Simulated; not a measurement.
# BaP2Na2, r2SCAN: a self-consistent calculation at fixed positions

Program: an electronic-structure code (development build), plane waves with its own PAW datasets. The cell is a known structure type with other elements put in, then strained and with its atoms displaced. It was generated, and needn't be a real material.

## Input

Lengths are in Å, energies in eV and positions fractional. Keys for the starting density, mixing and convergence are left out.

```yaml
crystal:
  lattice:
    - [-0.014931, 4.27251, 0.004482]
    - [4.176761, -0.014931, 0.177792]
    - [1.793307, 2.121538, -6.639424]
  atoms:
    - { symbol: Ba, position: [0.005952, 0.013656, 0.996271] }
    - { symbol: P, position: [0.368945, 0.326489, 0.294498] }
    - { symbol: P, position: [0.653432, 0.649313, 0.696988] }
    - { symbol: Na, position: [0.740466, 0.270041, 0.490905] }
    - { symbol: Na, position: [0.235529, 0.753801, 0.515153] }
kpoints:
  mp_grid: { grid: [5, 5, 3], shift: [0.5, 0.0, 0.5] }
magnetization:
  spin_polarized: false
scf:
  occupations: { method: gaussian, width: 0.0188 }
  lower_state_search: "off"
hamiltonian:
  pseudopotentials: { kind: paw }
  xc: r2scan
basis:
  ecutwfc: 500
```

## Result

- Free energy: -10460.3251 eV per cell, -2092.0650 eV per atom (its zero depends on the PAW datasets)
- Energy extrapolated to zero smearing: -10460.3246 eV per cell
- Valence electrons: 38
- k-points at the start of the run: 38
- Spin: not polarised

Electrons near each atom are the smooth valence density's integral over a sphere (radii in Å: Ba 1.40, P 1.39, Na 1.40). The spheres may overlap, only waves up to 11 Å⁻¹ are summed, and the values aren't ionic charges.

| Atom | Electrons |
|---|---|
| Ba 1 | 7.32 |
| P 2 | 4.35 |
| P 3 | 4.38 |
| Na 4 | 8.78 |
| Na 5 | 8.74 |

Long-wave Fourier components of the smooth valence density, as its integral over the cell times exp(-iG·r), in electrons:

| h k l | d, Å | Re | Im |
|---|---|---|---|
| 0 0 1 | 6.712 | -11.4 | 0.43 |
| 0 1 0 | 4.078 | 1.26 | -0.64 |
| 1 0 0 | 4.074 | 1.67 | 0.10 |
| 1 0 1 | 4.068 | 2.78 | 0.12 |
| 0 1 1 | 3.886 | 0.88 | -0.69 |
| 0 0 2 | 3.356 | 14.0 | -0.54 |
| 0 1 -1 | 3.187 | 9.56 | -0.30 |
| 1 0 -1 | 3.094 | 5.94 | -0.69 |
| 1 0 2 | 3.086 | 5.47 | -0.11 |
| 1 -1 0 | 2.993 | -6.34 | -2.33 |
| 1 1 1 | 2.972 | -6.50 | 0.03 |
| 0 1 2 | 2.927 | 7.68 | 0.14 |
| 1 -1 1 | 2.796 | 14.5 | 2.03 |
| 1 1 0 | 2.783 | 14.9 | -0.36 |

This state isn't known to be the ground state.
